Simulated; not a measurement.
# Na2In2H4, a composed functional: a self-consistent calculation at fixed positions

Program: an electronic-structure code (development build), plane waves with its own PAW datasets. The cell is a known structure type with other elements put in, then strained and with its atoms displaced. It was generated, and needn't be a real material.

## Input

Lengths are in Å, energies in eV and positions fractional. Keys for the starting density, mixing and convergence are left out.

```yaml
crystal:
  lattice:
    - [-3.35454, 3.245278, 2.888024]
    - [3.405091, -3.275094, 2.98011]
    - [3.481935, 3.40249, -2.922188]
  atoms:
    - { symbol: Na, position: [0.26204, 0.255361, 0.98481] }
    - { symbol: Na, position: [0.698905, 0.735651, 0.949596] }
    - { symbol: In, position: [0.776494, 0.307489, 0.495266] }
    - { symbol: In, position: [0.22166, 0.760931, 0.502393] }
    - { symbol: H, position: [0.651188, 0.163888, 0.806852] }
    - { symbol: H, position: [0.1919, 0.354447, 0.472711] }
    - { symbol: H, position: [0.260455, 0.795251, 0.07513] }
    - { symbol: H, position: [0.794066, 0.637449, 0.483701] }
kpoints:
  mp_grid: { grid: [3, 2, 2], shift: [0, 0, 0] }
magnetization:
  spin_polarized: false
scf:
  occupations: { method: gaussian, width: 0.0234 }
hamiltonian:
  pseudopotentials: { kind: paw }
  xc:
    exchange: hjs_pbesol
    correlation: pbesol
    exx: { coeff: 0.281, omega: 0.253 }
basis:
  ecutwfc: 420
```

## Result

The hybrid ran on the mesh above. Its free energy and density were then corrected to a 4×4×4 mesh, by adding the change that a PBEsol run showed between the two meshes.

- Free energy: -14121.4504 eV per cell, -1765.1813 eV per atom (its zero depends on the PAW datasets)
- Valence electrons: 48
- k-points at the start of the run: 8
- Spin: not polarised

Electrons near each atom are the smooth valence density's integral over a sphere (radii in Å: Na 1.40, In 1.40, H 0.66). The spheres may overlap, only waves up to 11 Å⁻¹ are summed, and the values aren't ionic charges.

| Atom | Electrons |
|---|---|
| Na 1 | 8.19 |
| Na 2 | 8.19 |
| In 3 | 11.54 |
| In 4 | 11.49 |
| H 5 | 0.55 |
| H 6 | 0.55 |
| H 7 | 0.51 |
| H 8 | 0.62 |

Long-wave Fourier components of the smooth valence density, as its integral over the cell times exp(-iG·r), in electrons:

| h k l | d, Å | Re | Im |
|---|---|---|---|
| 0 0 1 | 4.873 | -6.20 | 3.13 |
| 1 -1 0 | 4.692 | -5.60 | -3.26 |
| 0 1 0 | 4.504 | -4.09 | 0.66 |
| 1 0 -1 | 4.427 | -4.76 | 0.06 |
| 0 1 -1 | 4.421 | 4.34 | -0.74 |
| 1 0 0 | 4.375 | 0.39 | -0.51 |
| 1 -1 -1 | 3.441 | 28.3 | 2.28 |
| 1 -1 1 | 3.322 | 26.8 | 6.97 |
| 1 1 -1 | 2.934 | -24.0 | 3.66 |
| 0 1 1 | 2.756 | 1.31 | -0.20 |
| 1 0 -2 | 2.732 | 4.65 | -0.68 |
| 1 -2 0 | 2.700 | 0.62 | 0.76 |
| 0 1 -2 | 2.700 | -2.43 | 0.71 |
| 1 0 1 | 2.695 | -6.98 | -2.05 |

This state isn't known to be the ground state.
